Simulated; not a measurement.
# Cl4Cu2C, r2SCAN: a self-consistent calculation at fixed positions

Program: an electronic-structure code (development build), plane waves with its own PAW datasets. The cell is a crystal's, with a point defect. It was generated, and needn't be a real material.

## Input

Lengths are in Å, energies in eV and positions fractional. Keys for the starting density, mixing and convergence are left out.

```yaml
crystal:
  lattice:
    - [3.321894, 4.884338, -0.041944]
    - [3.445554, -1.713675, 9.6e-05]
    - [0.074059, -1.613404, -5.842528]
  atoms:
    - { symbol: Cl, position: [0.100761, 0.642833, 0.72196] }
    - { symbol: Cl, position: [0.640081, 0.140166, 0.714034] }
    - { symbol: Cl, position: [0.370861, 0.929925, 0.256928] }
    - { symbol: Cl, position: [0.860483, 0.331473, 0.247121] }
    - { symbol: Cu, position: [0.032761, 0.037572, 0.004686] }
    - { symbol: Cu, position: [0.450534, 0.448681, 0.992966] }
    - { symbol: C, position: [0.303157, 0.215968, 0.436245] }
kpoints:
  mp_grid: { grid: [3, 5, 3], shift: [0.5, 0.5, 0.5] }
magnetization:
  spin_polarized: false
scf:
  occupations: { method: cold, width: 0.0396 }
  lower_state_search: "off"
hamiltonian:
  pseudopotentials: { kind: paw }
  xc: r2scan
total_charge: -1
basis:
  ecutwfc: 500
```

## Result

- Free energy: -17839.5426 eV per cell, -2548.5061 eV per atom (its zero depends on the PAW datasets)
- Energy extrapolated to zero smearing: -17839.5423 eV per cell
- Valence electrons: 71
- k-points at the start of the run: 23
- Spin: not polarised

Electrons near each atom are the smooth valence density's integral over a sphere (radii in Å: Cl 1.28, Cu 1.40, C 1.06). The spheres may overlap, only waves up to 11 Å⁻¹ are summed, and the values aren't ionic charges.

| Atom | Electrons |
|---|---|
| Cl 1 | 6.28 |
| Cl 2 | 6.26 |
| Cl 3 | 6.61 |
| Cl 4 | 6.29 |
| Cu 5 | 18.60 |
| Cu 6 | 18.38 |
| C 7 | 3.51 |

Long-wave Fourier components of the smooth valence density, as its integral over the cell times exp(-iG·r), in electrons:

| h k l | d, Å | Re | Im |
|---|---|---|---|
| 0 0 1 | 5.853 | 29.3 | -1.14 |
| 1 0 0 | 5.699 | 0.20 | -10.7 |
| 1 0 -1 | 4.646 | 3.13 | -6.18 |
| 0 1 0 | 3.762 | 2.66 | -13.4 |
| 1 0 1 | 3.685 | 0.10 | -5.66 |
| 0 1 1 | 3.428 | -3.23 | -9.01 |
| 1 1 0 | 3.413 | 24.6 | 3.37 |
| 1 1 1 | 2.962 | 13.2 | 2.11 |
| 0 1 -1 | 2.954 | 2.06 | -3.52 |
| 1 1 -1 | 2.934 | 39.8 | -0.35 |
| 0 0 2 | 2.926 | 17.4 | -0.56 |
| 1 -1 0 | 2.923 | 17.7 | -2.26 |
| 1 -1 -1 | 2.913 | 28.5 | 2.01 |
| 1 0 -2 | 2.884 | -2.89 | -6.59 |

This state isn't known to be the ground state.
